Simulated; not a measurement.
# NH2, PBE: a self-consistent calculation at fixed positions

Program: an electronic-structure code (development build), plane waves with its own PAW datasets. The system is an isolated atom, molecule or cluster in a periodic box.

## Input

Lengths are in Å, energies in eV and positions fractional. Keys for the starting density, mixing and convergence are left out.

```yaml
crystal:
  lattice:
    - [9.82595, 0.0, 0.0]
    - [0.0, 10.074975, 0.0]
    - [0.0, 0.0, 10.727937]
  atoms:
    - { symbol: "N", position: [0.536679749, 0.534761834, 0.505918167], spin: 1.0 }
    - { symbol: H, position: [0.512768425, 0.457779505, 0.560672749] }
    - { symbol: H, position: [0.463320251, 0.542220495, 0.439327251] }
kpoints:
  mp_grid: { grid: [1, 1, 1], shift: [0.0, 0.0, 0.0] }
magnetization:
  spin_polarized: true
scf:
  occupations: { method: gaussian, width: 0.0136 }
hamiltonian:
  pseudopotentials: { kind: paw }
  xc: pbe
basis:
  ecutwfc: 420
```

## Result

- Free energy: -414.0802 eV per cell, -138.0267 eV per atom (its zero depends on the PAW datasets)
- Energy extrapolated to zero smearing: -414.0802 eV per cell
- Valence electrons: 7
- k-points at the start of the run: 1
- Spin: collinear
- Total spin moment of the cell: about 1.0 μB

Electrons near each atom are the smooth valence density's integral over a sphere (radii in Å: N 1.02, H 0.66). The spheres may overlap, only waves up to 11 Å⁻¹ are summed, and the values aren't ionic charges. The spin moments are the program's own, from other spheres that don't overlap.

| Atom | Electrons | Spin moment, μB |
|---|---|---|
| N 1 | 4.98 | 0.23 |
| H 2 | 1.00 | 0.00 |
| H 3 | 0.97 | -0.01 |

Long-wave Fourier components of the smooth valence density, as its integral over the cell times exp(-iG·r), in electrons:

| h k l | d, Å | Re | Im |
|---|---|---|---|
| 0 0 1 | 10.728 | -6.64 | 0.20 |
| 0 1 0 | 10.075 | -6.52 | 1.16 |
| 1 0 0 | 9.826 | -6.51 | 1.11 |
| 0 1 1 | 7.344 | 6.29 | -1.30 |
| 0 1 -1 | 7.344 | 6.11 | -0.93 |
| 1 0 1 | 7.246 | 6.05 | -1.26 |
| 1 0 -1 | 7.246 | 6.31 | -0.89 |
| 1 1 0 | 7.034 | 5.84 | -2.09 |
| 1 -1 0 | 7.034 | 6.31 | 0.03 |
| 1 1 1 | 5.883 | -5.51 | 2.17 |
| 1 1 -1 | 5.883 | -5.58 | 1.86 |
| 1 -1 1 | 5.883 | -5.80 | 0.17 |
| 1 -1 -1 | 5.883 | -6.21 | -0.22 |
| 0 0 2 | 5.364 | 5.69 | -0.35 |

This state isn't known to be the ground state.
